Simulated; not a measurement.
# Pd2H8Na4, a composed functional: a self-consistent calculation at fixed positions

Program: an electronic-structure code (development build), plane waves with its own PAW datasets. The cell is a known structure type with other elements put in, at an estimated volume. It was generated, and needn't be a real material.

## Input

Lengths are in Å, energies in eV and positions fractional. Keys for the starting density, mixing and convergence are left out.

```yaml
crystal:
  lattice:
    - [5.000995, 0.0, 0.0]
    - [0.0, 5.000995, 0.0]
    - [0.0, 0.0, 7.24347]
  atoms:
    - { symbol: Pd, position: [0.0, 0.0, 0.0] }
    - { symbol: Pd, position: [0.5, 0.5, 0.5] }
    - { symbol: H, position: [0.201, 0.201, 0.0] }
    - { symbol: H, position: [0.299, 0.701, 0.5] }
    - { symbol: H, position: [0.799, 0.799, 0.0] }
    - { symbol: H, position: [0.701, 0.299, 0.5] }
    - { symbol: H, position: [0.0, 0.0, 0.195] }
    - { symbol: H, position: [0.5, 0.5, 0.695] }
    - { symbol: H, position: [0.5, 0.5, 0.305] }
    - { symbol: H, position: [0.0, 0.0, 0.805] }
    - { symbol: Na, position: [0.0, 0.5, 0.25] }
    - { symbol: Na, position: [0.0, 0.5, 0.75] }
    - { symbol: Na, position: [0.5, 0.0, 0.25] }
    - { symbol: Na, position: [0.5, 0.0, 0.75] }
kpoints:
  mp_grid: { grid: [4, 4, 3], shift: [0.5, 0.5, 0.0] }
magnetization:
  spin_polarized: false
scf:
  occupations: { method: gaussian, width: 0.2909 }
  lower_state_search: "off"
hamiltonian:
  pseudopotentials: { kind: paw }
  xc:
    exchange: { pbe: { weight: 1.0, kappa: 0.465, mu: 0.1464 } }
    correlation: pbe
basis:
  ecutwfc: 420
```

## Result

- Free energy: -19848.4778 eV per cell, -1417.7484 eV per atom (its zero depends on the PAW datasets)
- Energy extrapolated to zero smearing: -19848.4778 eV per cell
- Valence electrons: 80
- k-points at the start of the run: 6
- Spin: not polarised

Electrons near each atom are the smooth valence density's integral over a sphere (radii in Å: Pd 1.40, H 0.66, Na 1.40). The spheres may overlap, only waves up to 11 Å⁻¹ are summed, and the values aren't ionic charges.

| Atom | Electrons |
|---|---|
| Pd 1 | 18.49 |
| Pd 2 | 18.49 |
| H 3 | 0.83 |
| H 4 | 0.83 |
| H 5 | 0.83 |
| H 6 | 0.83 |
| H 7 | 0.84 |
| H 8 | 0.84 |
| H 9 | 0.84 |
| H 10 | 0.84 |
| Na 11 | 8.26 |
| Na 12 | 8.26 |
| Na 13 | 8.26 |
| Na 14 | 8.26 |

Long-wave Fourier components of the smooth valence density, as its integral over the cell times exp(-iG·r), in electrons:

| h k l | d, Å | Re | Im |
|---|---|---|---|
| 0 1 1 | 4.115 | 30.5 | 0.00 |
| 0 1 -1 | 4.115 | 30.5 | 0.00 |
| 1 0 1 | 4.115 | 30.5 | 0.00 |
| 1 0 -1 | 4.115 | 30.5 | 0.00 |
| 0 0 2 | 3.622 | -1.49 | 0.00 |
| 1 1 0 | 3.536 | 1.29 | 0.00 |
| 1 -1 0 | 3.536 | 1.29 | 0.00 |
| 1 1 1 | 3.178 | -2.83 | 0.00 |
| 1 1 -1 | 3.178 | -2.83 | 0.00 |
| 1 -1 1 | 3.178 | 2.83 | 0.00 |
| 1 -1 -1 | 3.178 | 2.83 | 0.00 |
| 1 1 2 | 2.530 | 42.7 | 0.00 |
| 1 1 -2 | 2.530 | 42.7 | 0.00 |
| 1 -1 2 | 2.530 | 42.7 | 0.00 |

This state isn't known to be the ground state.
